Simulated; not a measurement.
# C4Rb4Pd2, PBE: a self-consistent calculation at fixed positions

Program: an electronic-structure code (development build), plane waves with its own PAW datasets. The cell is strained, with displaced atoms. It was generated, and needn't be a real material.

## Input

Lengths are in Å, energies in eV and positions fractional. Keys for the starting density, mixing and convergence are left out.

```yaml
crystal:
  lattice:
    - [2.621697, 4.580997, 0.010935]
    - [-2.659545, 4.615312, 5.279011]
    - [2.634738, -4.576064, 5.23201]
  atoms:
    - { symbol: C, position: [0.995107, 0.186869, 0.191461] }
    - { symbol: C, position: [0.00475, 0.68459, 0.694048] }
    - { symbol: C, position: [0.0162, 0.299609, 0.307085] }
    - { symbol: C, position: [0.994069, 0.811036, 0.811758] }
    - { symbol: Rb, position: [0.345173, 0.801443, 0.470406] }
    - { symbol: Rb, position: [0.341423, 0.299194, 0.978303] }
    - { symbol: Rb, position: [0.666131, 0.698981, 0.023267] }
    - { symbol: Rb, position: [0.663499, 0.195327, 0.518537] }
    - { symbol: Pd, position: [0.99804, 0.994777, 0.999466] }
    - { symbol: Pd, position: [0.005559, 0.499346, 0.504285] }
kpoints:
  mp_grid: { grid: [4, 3, 3], shift: [0.5, 0.5, 0.0] }
magnetization:
  spin_polarized: false
scf:
  occupations: { method: fermi_dirac }
  lower_state_search: "off"
hamiltonian:
  pseudopotentials: { kind: paw }
  xc: pbe
basis:
  ecutwfc: 420
```

## Result

- Free energy: -28018.2471 eV per cell, -2801.8247 eV per atom (its zero depends on the PAW datasets)
- Energy extrapolated to zero smearing: -28018.2471 eV per cell
- Valence electrons: 88
- k-points at the start of the run: 18
- Spin: not polarised

Electrons near each atom are the smooth valence density's integral over a sphere (radii in Å: C 1.06, Rb 1.40, Pd 1.40). The spheres may overlap, only waves up to 11 Å⁻¹ are summed, and the values aren't ionic charges.

| Atom | Electrons |
|---|---|
| C 1 | 4.43 |
| C 2 | 4.25 |
| C 3 | 4.39 |
| C 4 | 4.27 |
| Rb 5 | 7.48 |
| Rb 6 | 7.48 |
| Rb 7 | 7.48 |
| Rb 8 | 7.48 |
| Pd 9 | 17.62 |
| Pd 10 | 17.53 |

Long-wave Fourier components of the smooth valence density, as its integral over the cell times exp(-iG·r), in electrons:

| h k l | d, Å | Re | Im |
|---|---|---|---|
| 0 1 0 | 6.933 | 0.45 | 0.39 |
| 0 0 1 | 6.879 | 0.19 | -0.10 |
| 0 1 1 | 5.255 | 16.3 | -0.12 |
| 1 1 0 | 4.724 | -0.45 | 1.28 |
| 1 0 -1 | 4.709 | 0.66 | 0.16 |
| 1 1 -1 | 4.588 | 30.3 | 1.22 |
| 0 1 -1 | 4.580 | 31.7 | 1.44 |
| 1 0 0 | 4.558 | 29.7 | -0.21 |
| 1 2 0 | 3.469 | 36.5 | 0.18 |
| 0 2 0 | 3.466 | 2.13 | 0.24 |
| 1 -1 -1 | 3.444 | 35.9 | -1.01 |
| 1 0 -2 | 3.444 | 2.83 | 1.17 |
| 1 1 1 | 3.443 | 3.33 | -0.12 |
| 0 0 2 | 3.439 | 36.4 | 0.05 |

This state isn't known to be the ground state.
